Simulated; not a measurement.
# Sr15S16, r2SCAN: a self-consistent calculation at fixed positions

Program: an electronic-structure code (development build), plane waves with its own PAW datasets. The cell is a crystal's, with a point defect. It was generated, and needn't be a real material.

## Input

Lengths are in Å, energies in eV and positions fractional. Keys for the starting density, mixing and convergence are left out.

```yaml
crystal:
  lattice:
    - [-5.96047569, 5.96047569, 5.96047569]
    - [5.96047569, -5.96047569, 5.96047569]
    - [5.96047569, 5.96047569, -5.96047569]
  atoms:
    - { symbol: Sr, position: [0.0, 0.25, 0.75] }
    - { symbol: Sr, position: [0.0, 0.5, 0.5] }
    - { symbol: Sr, position: [0.0, 0.75, 0.25] }
    - { symbol: Sr, position: [0.25, 0.0, 0.75] }
    - { symbol: Sr, position: [0.25, 0.25, 0.5] }
    - { symbol: Sr, position: [0.25, 0.5, 0.25] }
    - { symbol: Sr, position: [0.25, 0.75, 0.0] }
    - { symbol: Sr, position: [0.5, 0.0, 0.5] }
    - { symbol: Sr, position: [0.5, 0.25, 0.25] }
    - { symbol: Sr, position: [0.5, 0.5, 0.0] }
    - { symbol: Sr, position: [0.5, 0.75, 0.75] }
    - { symbol: Sr, position: [0.75, 0.0, 0.25] }
    - { symbol: Sr, position: [0.75, 0.25, 0.0] }
    - { symbol: Sr, position: [0.75, 0.5, 0.75] }
    - { symbol: Sr, position: [0.75, 0.75, 0.5] }
    - { symbol: S, position: [0.5, 0.5, 0.5] }
    - { symbol: S, position: [0.5, 0.75, 0.25] }
    - { symbol: S, position: [0.5, 0.0, 0.0] }
    - { symbol: S, position: [0.5, 0.25, 0.75] }
    - { symbol: S, position: [0.75, 0.5, 0.25] }
    - { symbol: S, position: [0.746153052, 0.746153052, 0.0], spin: 0.1667 }
    - { symbol: S, position: [0.746153052, 0.0, 0.746153052], spin: 0.1667 }
    - { symbol: S, position: [0.75, 0.25, 0.5] }
    - { symbol: S, position: [0.0, 0.5, 0.0] }
    - { symbol: S, position: [0.0, 0.746153052, 0.746153052], spin: 0.1667 }
    - { symbol: S, position: [0.0, 0.0, 0.5] }
    - { symbol: S, position: [0.0, 0.253846948, 0.253846948], spin: 0.1667 }
    - { symbol: S, position: [0.25, 0.5, 0.75] }
    - { symbol: S, position: [0.25, 0.75, 0.5] }
    - { symbol: S, position: [0.253846948, 0.0, 0.253846948], spin: 0.1667 }
    - { symbol: S, position: [0.253846948, 0.253846948, 0.0], spin: 0.1667 }
kpoints:
  mp_grid: { grid: [2, 2, 2], shift: [0.5, 0.5, 0.5] }
magnetization:
  spin_polarized: true
scf:
  occupations: { method: gaussian, width: 0.0282 }
hamiltonian:
  pseudopotentials: { kind: paw }
  xc: r2scan
basis:
  ecutwfc: 500
total_charge: -1
```

## Result

- Free energy: -67884.8264 eV per cell, -2189.8331 eV per atom (its zero depends on the PAW datasets)
- Energy extrapolated to zero smearing: -67884.8199 eV per cell
- Valence electrons: 247
- k-points at the start of the run: 2
- Spin: collinear

Electrons near each atom are the smooth valence density's integral over a sphere (radii in Å: Sr 1.40, S 1.32). The spheres may overlap, only waves up to 11 Å⁻¹ are summed, and the values aren't ionic charges. The spin moments are the program's own, from other spheres that don't overlap.

| Atom | Electrons | Spin moment, μB |
|---|---|---|
| Sr 1 | 8.05 | 0.00 |
| Sr 2 | 8.07 | 0.01 |
| Sr 3 | 8.05 | 0.00 |
| Sr 4 | 8.05 | 0.00 |
| Sr 5 | 8.05 | 0.00 |
| Sr 6 | 8.05 | 0.00 |
| Sr 7 | 8.05 | 0.00 |
| Sr 8 | 8.07 | 0.01 |
| Sr 9 | 8.05 | 0.00 |
| Sr 10 | 8.07 | 0.01 |
| Sr 11 | 8.05 | 0.00 |
| Sr 12 | 8.05 | 0.00 |
| Sr 13 | 8.05 | 0.00 |
| Sr 14 | 8.05 | 0.00 |
| Sr 15 | 8.05 | 0.00 |
| S 16 | 5.43 | 0.00 |
| S 17 | 5.42 | 0.01 |
| S 18 | 5.43 | 0.00 |
| S 19 | 5.42 | 0.01 |
| S 20 | 5.42 | 0.01 |
| S 21 | 5.35 | 0.12 |
| S 22 | 5.35 | 0.12 |
| S 23 | 5.42 | 0.01 |
| S 24 | 5.43 | 0.00 |
| S 25 | 5.35 | 0.12 |
| S 26 | 5.43 | 0.00 |
| S 27 | 5.35 | 0.12 |
| S 28 | 5.42 | 0.01 |
| S 29 | 5.42 | 0.01 |
| S 30 | 5.35 | 0.12 |
| S 31 | 5.35 | 0.12 |

Long-wave Fourier components of the smooth valence density, as its integral over the cell times exp(-iG·r), in electrons:

| h k l | d, Å | Re | Im |
|---|---|---|---|
| 0 0 1 | 8.429 | -9.18 | 0.00 |
| 0 1 0 | 8.429 | -9.18 | 0.00 |
| 0 1 -1 | 8.429 | -9.18 | 0.00 |
| 1 0 0 | 8.429 | -9.18 | 0.00 |
| 1 0 -1 | 8.429 | -9.18 | 0.00 |
| 1 -1 0 | 8.429 | -9.18 | 0.00 |
| 1 1 -1 | 5.960 | -7.59 | 0.00 |
| 1 -1 1 | 5.960 | -7.59 | 0.00 |
| 1 -1 -1 | 5.960 | -7.59 | 0.00 |
| 0 1 1 | 4.867 | -7.41 | 0.00 |
| 0 1 -2 | 4.867 | -7.41 | 0.00 |
| 0 2 -1 | 4.867 | -7.41 | 0.00 |
| 1 0 1 | 4.867 | -7.41 | 0.00 |
| 1 0 -2 | 4.867 | -7.41 | 0.00 |

This state isn't known to be the ground state.
